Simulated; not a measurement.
# Ti2Sb2, r2SCAN: a self-consistent calculation at fixed positions

Program: an electronic-structure code (development build), plane waves with its own PAW datasets. The cell is a known structure type with other elements put in, at an estimated volume. It was generated, and needn't be a real material.

## Input

Lengths are in Å, energies in eV and positions fractional. Keys for the starting density, mixing and convergence are left out.

```yaml
crystal:
  lattice:
    - [4.609681, 0.0, 0.0]
    - [0.0, 4.609681, 0.0]
    - [0.0, 0.0, 4.420463]
  atoms:
    - { symbol: Ti, position: [0.0, 0.5, 0.5] }
    - { symbol: Ti, position: [0.5, 0.0, 0.5] }
    - { symbol: Sb, position: [0.0, 0.0, 0.0] }
    - { symbol: Sb, position: [0.5, 0.5, 0.0] }
kpoints:
  mp_grid: { grid: [4, 4, 4], shift: [0.0, 0.0, 0.0] }
magnetization:
  spin_polarized: false
scf:
  occupations: { method: fermi_dirac }
  lower_state_search: "off"
hamiltonian:
  pseudopotentials: { kind: paw }
  xc: r2scan
basis:
  ecutwfc: 500
```

## Result

- Free energy: -18006.7871 eV per cell, -4501.6968 eV per atom (its zero depends on the PAW datasets)
- Energy extrapolated to zero smearing: -18006.6976 eV per cell
- Valence electrons: 54
- k-points at the start of the run: 18
- Spin: not polarised

Electrons near each atom are the smooth valence density's integral over a sphere (radii in Å: Ti 1.40, Sb 1.40). The spheres may overlap, only waves up to 11 Å⁻¹ are summed, and the values aren't ionic charges.

| Atom | Electrons |
|---|---|
| Ti 1 | 10.54 |
| Ti 2 | 10.54 |
| Sb 3 | 13.07 |
| Sb 4 | 13.07 |

Long-wave Fourier components of the smooth valence density, as the integral over the cell of the density times exp(-iG·r), in electrons:

| h k l | d, Å | Re | Im |
|---|---|---|---|
| 0 0 1 | 4.420 | 4.34 | 0.00 |
| 1 1 0 | 3.260 | 3.62 | 0.00 |
| 1 -1 0 | 3.260 | 3.62 | 0.00 |
| 1 1 1 | 2.623 | 28.6 | 0.00 |
| 1 1 -1 | 2.623 | 28.6 | 0.00 |
| 1 -1 1 | 2.623 | 28.6 | 0.00 |
| 1 -1 -1 | 2.623 | 28.6 | 0.00 |
| 0 2 0 | 2.305 | 24.9 | 0.00 |
| 2 0 0 | 2.305 | 24.9 | 0.00 |
| 0 0 2 | 2.210 | 24.1 | 0.00 |
| 0 2 1 | 2.044 | 2.13 | 0.00 |
| 0 2 -1 | 2.044 | 2.13 | 0.00 |
| 2 0 1 | 2.044 | 2.13 | 0.00 |
| 2 0 -1 | 2.044 | 2.13 | 0.00 |

This state isn't known to be the ground state.
